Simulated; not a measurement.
# As2K2H4O8, r2SCAN: a self-consistent calculation at fixed positions

Program: an electronic-structure code (development build), plane waves with its own PAW datasets. The cell is a known structure type with other elements put in, at an estimated volume. It was generated, and needn't be a real material.

## Input

Lengths are in Å, energies in eV and positions fractional. Keys for the starting density, mixing and convergence are left out.

```yaml
crystal:
  lattice:
    - [0.0, 5.318742, 3.770017]
    - [0.0, -5.318742, 3.770017]
    - [5.516584, 0.0, -3.770017]
  atoms:
    - { symbol: As, position: [0.0, 0.0, 0.0] }
    - { symbol: As, position: [0.75, 0.25, 0.5] }
    - { symbol: K, position: [0.4877, 0.4877, 0.0] }
    - { symbol: K, position: [0.2377, 0.7377, 0.5] }
    - { symbol: H, position: [0.0057, 0.6463, 0.9194] }
    - { symbol: H, position: [0.7269, 0.0863, 0.0806] }
    - { symbol: H, position: [0.8363, 0.9769, 0.5806] }
    - { symbol: H, position: [0.3963, 0.2557, 0.4194] }
    - { symbol: O, position: [0.2167, 0.2729, 0.2388] }
    - { symbol: O, position: [0.0341, 0.9779, 0.7612] }
    - { symbol: O, position: [0.7279, 0.2841, 0.2612] }
    - { symbol: O, position: [0.0229, 0.4667, 0.7388] }
    - { symbol: O, position: [0.0244, 0.7852, 0.0554] }
    - { symbol: O, position: [0.7298, 0.969, 0.9446] }
    - { symbol: O, position: [0.719, 0.9798, 0.4446] }
    - { symbol: O, position: [0.5352, 0.2744, 0.5554] }
kpoints:
  mp_grid: { grid: [4, 4, 3], shift: [0.0, 0.0, 0.0] }
magnetization:
  spin_polarized: false
scf:
  occupations: { method: methfessel_paxton, width: 0.0308 }
  lower_state_search: "off"
hamiltonian:
  pseudopotentials: { kind: paw }
  xc: r2scan
basis:
  ecutwfc: 500
```

## Result

- Free energy: -17427.5531 eV per cell, -1089.2221 eV per atom (its zero depends on the PAW datasets)
- Energy extrapolated to zero smearing: -17427.5531 eV per cell
- Valence electrons: 100
- k-points at the start of the run: 17
- Spin: not polarised

Electrons near each atom are the smooth valence density's integral over a sphere (radii in Å: As 1.40, K 1.40, H 0.66, O 0.95). The spheres may overlap, only waves up to 11 Å⁻¹ are summed, and the values aren't ionic charges.

| Atom | Electrons |
|---|---|
| As 1 | 17.86 |
| As 2 | 17.86 |
| K 3 | 7.79 |
| K 4 | 7.79 |
| H 5 | 1.04 |
| H 6 | 1.04 |
| H 7 | 1.04 |
| H 8 | 1.04 |
| O 9 | 5.86 |
| O 10 | 5.86 |
| O 11 | 5.86 |
| O 12 | 5.86 |
| O 13 | 6.10 |
| O 14 | 6.10 |
| O 15 | 6.10 |
| O 16 | 6.10 |

Long-wave Fourier components of the smooth valence density, as its integral over the cell times exp(-iG·r), in electrons:

| h k l | d, Å | Re | Im |
|---|---|---|---|
| 0 1 0 | 5.373 | 15.2 | -16.3 |
| 0 1 -1 | 5.373 | 16.3 | 15.2 |
| 1 0 0 | 5.373 | 16.3 | 15.2 |
| 1 0 -1 | 5.373 | 15.2 | -16.3 |
| 1 -1 1 | 3.829 | 35.7 | 0.00 |
| 1 -1 -1 | 3.829 | 35.7 | 0.00 |
| 0 1 1 | 3.157 | 0.61 | 15.0 |
| 0 1 -2 | 3.157 | 15.0 | -0.61 |
| 1 0 1 | 3.157 | 15.0 | -0.61 |
| 1 0 -2 | 3.157 | 0.61 | 15.0 |
| 1 1 0 | 3.113 | 30.4 | 19.5 |
| 1 1 -2 | 3.113 | 30.4 | 19.5 |
| 1 -2 0 | 3.081 | 15.2 | 0.68 |
| 1 -2 1 | 3.081 | -0.68 | 15.2 |

This state isn't known to be the ground state.
